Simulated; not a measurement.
# F12Cs2Nb2, r2SCAN: a self-consistent calculation at fixed positions

Program: an electronic-structure code (development build), plane waves with its own PAW datasets. The cell is a known structure type with other elements put in, then strained and with its atoms displaced. It was generated, and needn't be a real material. It carries a charge of +2 e.

## Input

Lengths are in Å, energies in eV and positions fractional. Keys for the starting density, mixing and convergence are left out.

```yaml
crystal:
  lattice:
    - [5.378966, -0.078821, 0.018748]
    - [-0.078821, 5.319752, 0.044491]
    - [0.036375, 0.086319, 10.146479]
  atoms:
    - { symbol: F, position: [0.260366, 0.127668, 0.091119] }
    - { symbol: F, position: [0.113248, 0.73208, 0.906667] }
    - { symbol: F, position: [0.710487, 0.858874, 0.116732] }
    - { symbol: F, position: [0.837878, 0.292679, 0.899161] }
    - { symbol: F, position: [0.694884, 0.133591, 0.613409] }
    - { symbol: F, position: [0.897502, 0.718594, 0.387868] }
    - { symbol: F, position: [0.257688, 0.872915, 0.606076] }
    - { symbol: F, position: [0.12472, 0.283082, 0.395806] }
    - { symbol: F, position: [0.285676, 0.701113, 0.239965] }
    - { symbol: F, position: [0.707894, 0.72765, 0.731448] }
    - { symbol: F, position: [0.715496, 0.301575, 0.253178] }
    - { symbol: F, position: [0.259697, 0.282996, 0.743105] }
    - { symbol: Cs, position: [0.517241, 0.513034, 0.986497] }
    - { symbol: Cs, position: [0.5021, 0.496665, 0.498981] }
    - { symbol: Nb, position: [0.018262, 0.994505, 0.256182], spin: 1.0 }
    - { symbol: Nb, position: [0.031753, 0.01464, 0.757402], spin: 1.0 }
kpoints:
  mp_grid: { grid: [4, 4, 2], shift: [0.5, 0.5, 0.5] }
magnetization:
  spin_polarized: true
scf:
  occupations: { method: fermi_dirac }
hamiltonian:
  pseudopotentials: { kind: paw }
  xc: r2scan
total_charge: 2
basis:
  ecutwfc: 500
```

## Result

- Free energy: -30225.0909 eV per cell, -1889.0682 eV per atom (its zero depends on the PAW datasets)
- Energy extrapolated to zero smearing: -30224.9897 eV per cell
- Valence electrons: 126
- k-points at the start of the run: 16
- Spin: collinear
- Total spin moment of the cell: about -2.0 μB

Electrons near each atom are the smooth valence density's integral over a sphere (radii in Å: F 0.96, Cs 1.40, Nb 1.40). The spheres may overlap, only waves up to 11 Å⁻¹ are summed, and the values aren't ionic charges. The spin moments are the program's own, from other spheres that don't overlap.

| Atom | Electrons | Spin moment, μB |
|---|---|---|
| F 1 | 6.59 | -0.05 |
| F 2 | 6.58 | -0.03 |
| F 3 | 6.56 | -0.19 |
| F 4 | 6.59 | -0.19 |
| F 5 | 6.49 | -0.40 |
| F 6 | 6.62 | -0.02 |
| F 7 | 6.60 | -0.02 |
| F 8 | 6.60 | -0.05 |
| F 9 | 6.57 | -0.11 |
| F 10 | 6.53 | -0.30 |
| F 11 | 6.49 | -0.38 |
| F 12 | 6.69 | -0.01 |
| Cs 13 | 6.63 | -0.15 |
| Cs 14 | 6.66 | -0.10 |
| Nb 15 | 10.46 | 0.04 |
| Nb 16 | 10.72 | 0.03 |

Long-wave Fourier components of the smooth valence density, as the integral over the cell of the density times exp(-iG·r), in electrons:

| h k l | d, Å | Re | Im |
|---|---|---|---|
| 0 0 1 | 10.145 | 0.13 | 0.13 |
| 1 0 0 | 5.377 | 15.5 | -2.46 |
| 0 1 0 | 5.317 | 13.1 | 0.44 |
| 0 0 2 | 5.073 | -19.6 | -0.23 |
| 1 0 1 | 4.766 | 0.33 | -0.74 |
| 0 1 1 | 4.743 | 2.81 | 2.77 |
| 1 0 -1 | 4.737 | -0.54 | 2.36 |
| 0 1 -1 | 4.677 | -2.23 | -1.07 |
| 1 -1 0 | 3.838 | 19.3 | -4.90 |
| 1 1 0 | 3.726 | 19.0 | -3.72 |
| 1 0 2 | 3.704 | -15.9 | 21.4 |
| 0 1 2 | 3.702 | -13.3 | -19.3 |
| 1 0 -2 | 3.676 | -14.2 | -20.8 |
| 0 1 -2 | 3.640 | -17.2 | 18.7 |

This state isn't known to be the ground state.
